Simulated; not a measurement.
# Si4Ca2Cu4, LDA: a self-consistent calculation at fixed positions

Program: an electronic-structure code (development build), plane waves with its own PAW datasets. The cell is strained, with displaced atoms. It was generated, and needn't be a real material.

## Input

Lengths are in Å, energies in eV and positions fractional. Keys for the starting density, mixing and convergence are left out.

```yaml
crystal:
  lattice:
    - [-2.04823, 2.046998, 5.067069]
    - [4.100908, 0.000397, 0.001636]
    - [0.000794, 8.226172, -0.015104]
  atoms:
    - { symbol: Si, position: [0.782034, 0.377921, 0.297303] }
    - { symbol: Si, position: [0.772126, 0.359834, 0.826474] }
    - { symbol: Si, position: [0.215753, 0.587581, 0.20545] }
    - { symbol: Si, position: [0.239816, 0.633711, 0.678007] }
    - { symbol: Ca, position: [0.014877, 0.014289, 0.001837] }
    - { symbol: Ca, position: [0.010535, 0.014778, 0.486093] }
    - { symbol: Cu, position: [0.498669, 0.27147, 0.631899] }
    - { symbol: Cu, position: [0.527407, 0.247236, 0.121819] }
    - { symbol: Cu, position: [0.499516, 0.743141, 0.884] }
    - { symbol: Cu, position: [0.490692, 0.747353, 0.379831] }
kpoints:
  mp_grid: { grid: [4, 5, 3], shift: [0.0, 0.5, 0.5] }
magnetization:
  spin_polarized: false
scf:
  occupations: { method: fermi_dirac }
  lower_state_search: "off"
hamiltonian:
  pseudopotentials: { kind: paw }
  xc: lda
basis:
  ecutwfc: 420
```

## Result

- Free energy: -32206.3304 eV per cell, -3220.6330 eV per atom (its zero depends on the PAW datasets)
- Energy extrapolated to zero smearing: -32206.2951 eV per cell
- Valence electrons: 112
- k-points at the start of the run: 31
- Spin: not polarised

Electrons near each atom are the smooth valence density's integral over a sphere (radii in Å: Si 1.40, Ca 1.40, Cu 1.40). The spheres may overlap, only waves up to 11 Å⁻¹ are summed, and the values aren't ionic charges.

| Atom | Electrons |
|---|---|
| Si 1 | 3.54 |
| Si 2 | 3.46 |
| Si 3 | 3.53 |
| Si 4 | 3.47 |
| Ca 5 | 8.58 |
| Ca 6 | 8.55 |
| Cu 7 | 18.56 |
| Cu 8 | 18.69 |
| Cu 9 | 18.55 |
| Cu 10 | 18.66 |

Long-wave Fourier components of the smooth valence density, as its integral over the cell times exp(-iG·r), in electrons:

| h k l | d, Å | Re | Im |
|---|---|---|---|
| 0 0 1 | 7.633 | 1.21 | -0.86 |
| 1 0 1 | 5.214 | 0.68 | 1.61 |
| 1 0 0 | 5.072 | -51.1 | 0.47 |
| 0 0 2 | 3.817 | 10.1 | 1.08 |
| 1 0 2 | 3.807 | 9.13 | 0.10 |
| 0 1 0 | 3.803 | 5.23 | -1.47 |
| 1 -1 0 | 3.801 | 6.84 | 1.06 |
| 1 0 -1 | 3.644 | -2.12 | 4.73 |
| 0 1 1 | 3.611 | 1.88 | -3.13 |
| 1 -1 1 | 3.610 | -1.48 | 3.17 |
| 0 1 -1 | 3.229 | 0.64 | 1.08 |
| 1 -1 -1 | 3.227 | -3.70 | -4.53 |
| 0 1 2 | 2.904 | -42.3 | 4.00 |
| 1 -1 2 | 2.904 | -42.5 | 4.33 |

This state isn't known to be the ground state.
